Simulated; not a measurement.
# Si2GdCo2, PBE with spin-orbit coupling: a self-consistent calculation at fixed positions

Program: an electronic-structure code (development build), plane waves with its own PAW datasets. The cell is a known structure type with other elements put in, at an estimated volume. It was generated, and needn't be a real material.

## Input

Lengths are in Å, energies in eV and positions fractional. Keys for the starting density, mixing and convergence are left out.

```yaml
crystal:
  lattice:
    - [4.12535362, 0.0, 0.0]
    - [-2.06267731, 3.57266514, 0.0]
    - [0.0, 0.0, 6.47537628]
  atoms:
    - { symbol: Si, position: [0.3333, 0.6667, 0.2585] }
    - { symbol: Si, position: [0.6667, 0.3333, 0.7415] }
    - { symbol: Gd, position: [0.0, 0.0, 0.0], spin: 7, spin_axis: [1.0, 0.0, 0.0] }
    - { symbol: Co, position: [0.3333, 0.6667, 0.6459], spin: 3, spin_axis: [1.0, 0.0, 0.0] }
    - { symbol: Co, position: [0.6667, 0.3333, 0.3541], spin: 3, spin_axis: [1.0, 0.0, 0.0] }
kpoints:
  mp_grid: { grid: [5, 5, 3], shift: [0.0, 0.0, 0.5] }
magnetization:
  noncollinear: true
  spin_orbit: true
scf:
  occupations: { method: fermi_dirac }
hamiltonian:
  pseudopotentials: { kind: paw_fr }
  xc: pbe
basis:
  ecutwfc: 420
```

## Result

- Free energy: -20867.8709 eV per cell, -4173.5742 eV per atom (its zero depends on the PAW datasets)
- Energy extrapolated to zero smearing: -20867.7839 eV per cell
- Valence electrons: 60
- k-points at the start of the run: 38
- Spin: spinor wavefunctions
- Total spin moment of the cell: about (7.7, 0.0, 0.0) μB

Electrons near each atom are the smooth valence density's integral over a sphere (radii in Å: Si 1.40, Gd 1.40, Co 1.39). The spheres may overlap, only waves up to 11 Å⁻¹ are summed, and the values aren't ionic charges. The spin moments are the program's own, under a smooth weight round each atom that overlaps its neighbours', so an atom can show some of a neighbour's spin and they needn't add up to the total.

| Atom | Electrons | Spin moment (x, y, z), μB |
|---|---|---|
| Si 1 | 3.40 | -0.01, 0.00, 0.00 |
| Si 2 | 3.40 | -0.01, 0.00, 0.00 |
| Gd 3 | 15.78 | 6.62, -0.01, -0.01 |
| Co 4 | 16.51 | 0.36, 0.00, 0.00 |
| Co 5 | 16.51 | 0.36, 0.00, 0.00 |

Long-wave Fourier components of the smooth valence density, as its integral over the cell times exp(-iG·r), in electrons:

| h k l | d, Å | Re | Im |
|---|---|---|---|
| 0 0 1 | 6.475 | -3.99 | 0.00 |
| 0 1 0 | 3.573 | -3.34 | 0.00 |
| 1 -1 0 | 3.573 | -3.36 | 0.00 |
| 1 0 0 | 3.573 | -3.34 | 0.00 |
| 0 0 2 | 3.238 | 1.65 | 0.00 |
| 0 1 1 | 3.128 | 2.92 | 0.00 |
| 0 1 -1 | 3.128 | 34.2 | 0.00 |
| 1 -1 1 | 3.128 | 2.94 | 0.00 |
| 1 -1 -1 | 3.128 | 34.2 | 0.00 |
| 1 0 1 | 3.128 | 34.2 | 0.00 |
| 1 0 -1 | 3.128 | 2.92 | 0.00 |
| 0 1 2 | 2.399 | 29.9 | 0.00 |
| 0 1 -2 | 2.399 | -6.63 | 0.00 |
| 1 -1 2 | 2.399 | 29.9 | 0.00 |

This state isn't known to be the ground state.
